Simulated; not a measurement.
# Nd2Si2O7, PBE: a self-consistent calculation at fixed positions

Program: an electronic-structure code (development build), plane waves with its own PAW datasets. The cell is a crystal's, with a point defect. It was generated, and needn't be a real material.

## Input

Lengths are in Å, energies in eV and positions fractional. Keys for the starting density, mixing and convergence are left out.

```yaml
crystal:
  lattice:
    - [-3.449474, 3.411846, 3.063242]
    - [3.427845, -3.513333, 3.152911]
    - [3.521989, 3.585847, -3.177197]
  atoms:
    - { symbol: Nd, position: [0.855698, 0.08609, 0.741821] }
    - { symbol: Nd, position: [0.108651, 0.86569, 0.253428] }
    - { symbol: Si, position: [0.376301, 0.633125, 0.746977] }
    - { symbol: Si, position: [0.674397, 0.377505, 0.256559] }
    - { symbol: O, position: [0.265755, 0.200427, 0.058938] }
    - { symbol: O, position: [0.206511, 0.604896, 0.947287] }
    - { symbol: O, position: [0.18337, 0.272683, 0.574367] }
    - { symbol: O, position: [0.732779, 0.779529, 0.929441] }
    - { symbol: O, position: [0.826439, 0.731375, 0.443207] }
    - { symbol: O, position: [0.371752, 0.789798, 0.583728] }
    - { symbol: O, position: [0.794721, 0.362182, 0.026984] }
kpoints:
  mp_grid: { grid: [4, 4, 4], shift: [0.0, 0.0, 0.5] }
magnetization:
  spin_polarized: false
scf:
  occupations: { method: fermi_dirac }
  lower_state_search: "off"
hamiltonian:
  pseudopotentials: { kind: paw }
  xc: pbe
basis:
  ecutwfc: 420
```

## Result

- Free energy: -19914.1480 eV per cell, -1810.3771 eV per atom (its zero depends on the PAW datasets)
- Energy extrapolated to zero smearing: -19913.6621 eV per cell
- Valence electrons: 78
- k-points at the start of the run: 32
- Spin: not polarised

Electrons near each atom are the smooth valence density's integral over a sphere (radii in Å: Nd 1.40, Si 1.40, O 0.95). The spheres may overlap, only waves up to 11 Å⁻¹ are summed, and the values aren't ionic charges.

| Atom | Electrons |
|---|---|
| Nd 1 | 11.74 |
| Nd 2 | 11.64 |
| Si 3 | 7.02 |
| Si 4 | 4.91 |
| O 5 | 5.63 |
| O 6 | 5.72 |
| O 7 | 5.79 |
| O 8 | 5.82 |
| O 9 | 5.83 |
| O 10 | 5.93 |
| O 11 | 5.80 |

Long-wave Fourier components of the smooth valence density, as the integral over the cell of the density times exp(-iG·r), in electrons:

| h k l | d, Å | Re | Im |
|---|---|---|---|
| 0 0 1 | 4.981 | 5.08 | 4.52 |
| 1 -1 0 | 4.879 | 6.19 | 2.98 |
| 0 1 -1 | 4.722 | -10.3 | -7.09 |
| 1 0 -1 | 4.647 | 6.52 | 6.63 |
| 0 1 0 | 4.617 | 6.55 | 6.87 |
| 1 0 0 | 4.572 | 13.7 | -2.24 |
| 1 -1 1 | 3.497 | -27.4 | -2.65 |
| 1 -1 -1 | 3.474 | 20.2 | -0.94 |
| 1 1 -1 | 3.107 | 2.11 | 2.44 |
| 0 1 -2 | 2.847 | -0.45 | 2.65 |
| 1 0 -2 | 2.824 | 5.33 | -4.43 |
| 1 -2 1 | 2.802 | 5.57 | -3.25 |
| 0 1 1 | 2.778 | -1.30 | -3.52 |
| 1 0 1 | 2.774 | -3.49 | 0.07 |

This state isn't known to be the ground state. Spin polarisation was switched off, and a magnetic state may lie much lower.
